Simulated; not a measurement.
# Rb2Au2Se2, PBEsol: a self-consistent calculation at fixed positions

Program: an electronic-structure code (development build), plane waves with its own PAW datasets. The cell is a known structure type with other elements put in, then strained and with its atoms displaced. It was generated, and needn't be a real material. It carries a charge of -1 e.

## Input

Lengths are in Å, energies in eV and positions fractional. Keys for the starting density, mixing and convergence are left out.

```yaml
crystal:
  lattice:
    - [3.293619, 3.85849, 0.128603]
    - [3.303903, -3.866899, 0.119833]
    - [-0.246827, -0.007125, -6.760493]
  atoms:
    - { symbol: Rb, position: [0.383632, 0.641674, 0.769909] }
    - { symbol: Rb, position: [0.570726, 0.345373, 0.200993] }
    - { symbol: Au, position: [0.05873, 0.019909, 0.028777] }
    - { symbol: Au, position: [0.043136, 0.01887, 0.519793] }
    - { symbol: Se, position: [0.757769, 0.177434, 0.702447] }
    - { symbol: Se, position: [0.152341, 0.70251, 0.212112] }
kpoints:
  mp_grid: { grid: [4, 4, 3], shift: [0.5, 0.5, 0.0] }
magnetization:
  spin_polarized: false
scf:
  occupations: { method: cold, width: 0.0634 }
  lower_state_search: "off"
hamiltonian:
  pseudopotentials: { kind: paw }
  xc: pbesol
total_charge: -1
basis:
  ecutwfc: 420
```

## Result

- Free energy: -43288.5594 eV per cell, -7214.7599 eV per atom (its zero depends on the PAW datasets)
- Energy extrapolated to zero smearing: -43288.5601 eV per cell
- Valence electrons: 89
- k-points at the start of the run: 24
- Spin: not polarised

Electrons near each atom are the smooth valence density's integral over a sphere (radii in Å: Rb 1.40, Au 1.40, Se 1.40). The spheres may overlap, only waves up to 11 Å⁻¹ are summed, and the values aren't ionic charges.

| Atom | Electrons |
|---|---|
| Rb 1 | 7.54 |
| Rb 2 | 7.56 |
| Au 3 | 18.11 |
| Au 4 | 18.07 |
| Se 5 | 15.39 |
| Se 6 | 15.43 |

Long-wave Fourier components of the smooth valence density, as the integral over the cell of the density times exp(-iG·r), in electrons:

| h k l | d, Å | Re | Im |
|---|---|---|---|
| 0 0 1 | 6.746 | 2.17 | -0.89 |
| 0 1 0 | 5.018 | 25.7 | -3.46 |
| 1 0 0 | 5.004 | 27.9 | -9.06 |
| 0 1 -1 | 4.136 | -18.2 | -2.52 |
| 1 0 -1 | 4.135 | 15.9 | -0.70 |
| 0 1 1 | 3.924 | 9.84 | 12.9 |
| 1 0 1 | 3.913 | -17.6 | -13.7 |
| 1 -1 0 | 3.863 | 5.09 | -3.30 |
| 0 0 2 | 3.373 | -4.12 | -21.3 |
| 1 -1 -1 | 3.356 | 18.5 | -3.83 |
| 1 -1 1 | 3.349 | -18.0 | -5.00 |
| 1 1 0 | 3.292 | 48.8 | 4.44 |
| 1 1 -1 | 3.049 | -6.82 | -2.97 |
| 1 1 1 | 2.876 | 5.79 | 3.32 |

This state isn't known to be the ground state.
